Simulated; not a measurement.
# Ca2Sb2Cd2, a composed functional: a self-consistent calculation at fixed positions

Program: an electronic-structure code (development build), plane waves with its own PAW datasets. The cell is a known structure type with other elements put in, then strained and with its atoms displaced. It was generated, and needn't be a real material.

## Input

Lengths are in Å, energies in eV and positions fractional. Keys for the starting density, mixing and convergence are left out.

```yaml
crystal:
  lattice:
    - [4.782927, -0.047238, -0.010611]
    - [-2.432372, 4.152323, -0.003775]
    - [-0.021222, -0.020971, 9.217963]
  atoms:
    - { symbol: Ca, position: [0.008165, 0.981187, 0.001344] }
    - { symbol: Ca, position: [0.051061, 0.070086, 0.5104] }
    - { symbol: Sb, position: [0.335211, 0.613753, 0.765056] }
    - { symbol: Sb, position: [0.650618, 0.286346, 0.251633] }
    - { symbol: Cd, position: [0.293675, 0.625755, 0.261973] }
    - { symbol: Cd, position: [0.681274, 0.378089, 0.760337] }
kpoints:
  mp_grid: { grid: [5, 4, 2], shift: [0.5, 0.0, 0.5] }
magnetization:
  spin_polarized: false
scf:
  occupations: { method: methfessel_paxton, width: 0.0237 }
  lower_state_search: "off"
hamiltonian:
  pseudopotentials: { kind: paw }
  xc: { exchange: r2scan, correlation: pbe }
basis:
  ecutwfc: 500
```

## Result

- Free energy: -33178.5655 eV per cell, -5529.7609 eV per atom (its zero depends on the PAW datasets)
- Energy extrapolated to zero smearing: -33178.5654 eV per cell
- Valence electrons: 90
- k-points at the start of the run: 20
- Spin: not polarised

Electrons near each atom are the smooth valence density's integral over a sphere (radii in Å: Ca 1.40, Sb 1.40, Cd 1.40). The spheres may overlap, only waves up to 11 Å⁻¹ are summed, and the values aren't ionic charges.

| Atom | Electrons |
|---|---|
| Ca 1 | 8.29 |
| Ca 2 | 8.30 |
| Sb 3 | 13.26 |
| Sb 4 | 13.18 |
| Cd 5 | 18.84 |
| Cd 6 | 18.91 |

Long-wave Fourier components of the smooth valence density, as its integral over the cell times exp(-iG·r), in electrons:

| h k l | d, Å | Re | Im |
|---|---|---|---|
| 0 0 1 | 9.218 | 1.01 | 0.49 |
| 0 0 2 | 4.609 | -41.5 | 6.02 |
| 1 -1 0 | 4.174 | -8.79 | 1.07 |
| 0 1 0 | 4.128 | -20.6 | -5.44 |
| 1 0 0 | 4.103 | -9.81 | -3.97 |
| 1 -1 -1 | 3.805 | -9.34 | -10.8 |
| 1 -1 1 | 3.800 | 9.56 | 5.22 |
| 0 1 -1 | 3.774 | -4.53 | 8.30 |
| 0 1 1 | 3.761 | 4.49 | -2.62 |
| 1 0 -1 | 3.757 | 10.7 | 3.89 |
| 1 0 1 | 3.740 | -11.1 | 1.73 |
| 1 -1 -2 | 3.096 | 31.5 | 1.67 |
| 1 -1 2 | 3.091 | 28.2 | -4.03 |
| 0 1 -2 | 3.082 | 40.2 | 5.86 |

This state isn't known to be the ground state.
